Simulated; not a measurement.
# O8W2Sn4, r2SCAN: a self-consistent calculation at fixed positions

Program: an electronic-structure code (development build), plane waves with its own PAW datasets. The cell is disordered. It was generated, and needn't be a real material.

## Input

Lengths are in Å, energies in eV and positions fractional. Keys for the starting density, mixing and convergence are left out.

```yaml
crystal:
  lattice:
    - [5.539748, -0.376021, 0.429942]
    - [1.04329, 6.198946, -0.50437]
    - [1.386403, 1.035628, 6.533659]
  atoms:
    - { symbol: O, position: [0.589352, 0.746111, 0.803052] }
    - { symbol: O, position: [0.774021, 0.429804, 0.921547] }
    - { symbol: W, position: [0.057304, 0.043764, 0.51233] }
    - { symbol: W, position: [0.498976, 0.530455, 0.277416] }
    - { symbol: O, position: [0.435258, 0.126857, 0.645063] }
    - { symbol: O, position: [0.138083, 0.034429, 0.865068] }
    - { symbol: O, position: [0.679439, 0.265569, 0.734556] }
    - { symbol: O, position: [0.776967, 0.050808, 0.934041] }
    - { symbol: O, position: [0.439477, 0.489535, 0.675675] }
    - { symbol: O, position: [0.902801, 0.278825, 0.222748] }
    - { symbol: Sn, position: [0.94425, 0.59665, 0.42294] }
    - { symbol: Sn, position: [0.342795, 0.209177, 0.049906] }
    - { symbol: Sn, position: [0.634294, 0.979761, 0.314751] }
    - { symbol: Sn, position: [0.100111, 0.654703, 0.933696] }
kpoints:
  mp_grid: { grid: [4, 3, 3], shift: [0.5, 0.0, 0.5] }
magnetization:
  spin_polarized: false
scf:
  occupations: { method: fermi_dirac, width: 0.0114 }
  lower_state_search: "off"
hamiltonian:
  pseudopotentials: { kind: paw }
  xc: r2scan
basis:
  ecutwfc: 500
```

## Result

- Free energy: -49463.3097 eV per cell, -3533.0936 eV per atom (its zero depends on the PAW datasets)
- Energy extrapolated to zero smearing: -49463.3047 eV per cell
- Valence electrons: 132
- k-points at the start of the run: 18
- Spin: not polarised

Electrons near each atom are the smooth valence density's integral over a sphere (radii in Å: O 0.95, W 1.40, Sn 1.40). The spheres may overlap, only waves up to 11 Å⁻¹ are summed, and the values aren't ionic charges.

| Atom | Electrons |
|---|---|
| O 1 | 5.25 |
| O 2 | 5.35 |
| W 3 | 11.75 |
| W 4 | 11.82 |
| O 5 | 5.35 |
| O 6 | 5.41 |
| O 7 | 5.31 |
| O 8 | 5.37 |
| O 9 | 5.34 |
| O 10 | 5.49 |
| Sn 11 | 12.07 |
| Sn 12 | 12.03 |
| Sn 13 | 12.08 |
| Sn 14 | 11.92 |

Long-wave Fourier components of the smooth valence density, as its integral over the cell times exp(-iG·r), in electrons:

| h k l | d, Å | Re | Im |
|---|---|---|---|
| 0 0 1 | 6.487 | 3.28 | -2.41 |
| 0 1 0 | 6.256 | 0.42 | -9.37 |
| 1 0 0 | 5.353 | -2.01 | 5.68 |
| 1 0 1 | 4.788 | 3.31 | -4.82 |
| 0 1 1 | 4.710 | -3.47 | -1.87 |
| 0 1 -1 | 4.321 | -3.83 | -9.33 |
| 1 1 0 | 4.207 | 0.70 | 6.95 |
| 1 1 1 | 4.049 | -0.20 | 15.1 |
| 1 -1 0 | 3.941 | 2.81 | -9.46 |
| 1 0 -1 | 3.684 | -7.71 | -6.77 |
| 1 -1 1 | 3.595 | 4.44 | -1.94 |
| 0 0 2 | 3.244 | 0.81 | 20.4 |
| 1 -1 -1 | 3.179 | -15.3 | -2.19 |
| 1 1 -1 | 3.170 | -1.59 | -4.74 |

This state isn't known to be the ground state.
